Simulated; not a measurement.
# O2, PBE: a self-consistent calculation at fixed positions

Program: an electronic-structure code (development build), plane waves with its own PAW datasets. The system is an isolated atom, molecule or cluster in a periodic box.

## Input

Lengths are in Å, energies in eV and positions fractional. Keys for the starting density, mixing and convergence are left out.

```yaml
crystal:
  lattice:
    - [10.779208, 0.0, 0.0]
    - [0.0, 9.725323, 0.0]
    - [0.0, 0.0, 11.807095]
  atoms:
    - { symbol: O, position: [0.617847, 0.773986, 0.148435] }
    - { symbol: O, position: [0.50094, 0.819671, 0.126679] }
kpoints:
  mp_grid: { grid: [1, 1, 1], shift: [0.0, 0.0, 0.0] }
magnetization:
  spin_polarized: false
scf:
  occupations: { method: gaussian, width: 0.1954 }
  lower_state_search: "off"
hamiltonian:
  pseudopotentials: { kind: paw }
  xc: pbe
basis:
  ecutwfc: 420
```

## Result

- Free energy: -1128.5130 eV per cell, -564.2565 eV per atom (its zero depends on the PAW datasets)
- Energy extrapolated to zero smearing: -1128.4027 eV per cell
- Valence electrons: 12
- k-points at the start of the run: 1
- Spin: not polarised

Electrons near each atom are the smooth valence density's integral over a sphere (radii in Å: O 0.95). The spheres may overlap, only waves up to 11 Å⁻¹ are summed, and the values aren't ionic charges.

| Atom | Electrons |
|---|---|
| O 1 | 5.49 |
| O 2 | 5.49 |

Long-wave Fourier components of the smooth valence density, as its integral over the cell times exp(-iG·r), in electrons:

| h k l | d, Å | Re | Im |
|---|---|---|---|
| 0 0 1 | 11.807 | 7.58 | -8.88 |
| 1 0 0 | 10.779 | -10.1 | 3.96 |
| 0 1 0 | 9.725 | 3.32 | 11.0 |
| 1 0 1 | 7.961 | -3.37 | 9.73 |
| 1 0 -1 | 7.961 | -9.57 | -5.12 |
| 0 1 1 | 7.507 | 10.3 | 4.51 |
| 0 1 -1 | 7.507 | -5.95 | 9.28 |
| 1 1 0 | 7.221 | -6.78 | -8.60 |
| 1 -1 0 | 7.221 | 0.77 | 9.76 |
| 1 1 1 | 6.160 | -10.5 | -0.41 |
| 1 1 -1 | 6.160 | 2.12 | -10.6 |
| 1 -1 1 | 6.160 | 7.42 | 5.38 |
| 1 -1 -1 | 6.160 | -7.00 | 7.00 |
| 0 0 2 | 5.904 | -1.69 | -10.6 |

This state isn't known to be the ground state.
